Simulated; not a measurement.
# Te, r2SCAN: a self-consistent calculation at fixed positions

Program: an electronic-structure code (development build), plane waves with its own PAW datasets. The system is an isolated atom, molecule or cluster in a periodic box.

## Input

Lengths are in Å, energies in eV and positions fractional. Keys for the starting density, mixing and convergence are left out.

```yaml
crystal:
  lattice:
    - [8.803016, 0.0, 0.0]
    - [0.0, 11.261966, 0.0]
    - [0.0, 0.0, 10.846371]
  atoms:
    - { symbol: Te, position: [0.059173, 0.549568, 0.895348] }
kpoints:
  mp_grid: { grid: [1, 1, 1], shift: [0.0, 0.0, 0.0] }
magnetization:
  spin_polarized: false
scf:
  occupations: { method: fermi_dirac }
  lower_state_search: "off"
hamiltonian:
  pseudopotentials: { kind: paw }
  xc: r2scan
basis:
  ecutwfc: 500
```

## Result

- Free energy: -6991.7647 eV per cell, -6991.7647 eV per atom (its zero depends on the PAW datasets)
- Energy extrapolated to zero smearing: -6991.5738 eV per cell
- Valence electrons: 16
- k-points at the start of the run: 1
- Spin: not polarised

Electrons near each atom are the smooth valence density's integral over a sphere (radii in Å: Te 1.40). The spheres may overlap, only waves up to 11 Å⁻¹ are summed, and the values aren't ionic charges.

| Atom | Electrons |
|---|---|
| Te 1 | 13.81 |

Long-wave Fourier components of the smooth valence density, as its integral over the cell times exp(-iG·r), in electrons:

| h k l | d, Å | Re | Im |
|---|---|---|---|
| 0 1 0 | 11.262 | -14.5 | 4.67 |
| 0 0 1 | 10.846 | 12.0 | 9.29 |
| 1 0 0 | 8.803 | 13.8 | -5.38 |
| 0 1 1 | 7.812 | -13.7 | -4.92 |
| 0 1 -1 | 7.812 | -8.22 | 12.0 |
| 1 1 0 | 6.936 | -11.0 | 8.94 |
| 1 -1 0 | 6.936 | -14.1 | 0.85 |
| 1 0 1 | 6.835 | 13.5 | 3.98 |
| 1 0 -1 | 6.835 | 7.27 | -12.1 |
| 1 1 1 | 5.843 | -13.5 | 0.35 |
| 1 1 -1 | 5.843 | -3.08 | 13.2 |
| 1 -1 1 | 5.843 | -11.2 | -7.60 |
| 1 -1 -1 | 5.843 | -10.2 | 8.89 |
| 0 2 0 | 5.631 | 10.8 | -7.79 |

This state isn't known to be the ground state.
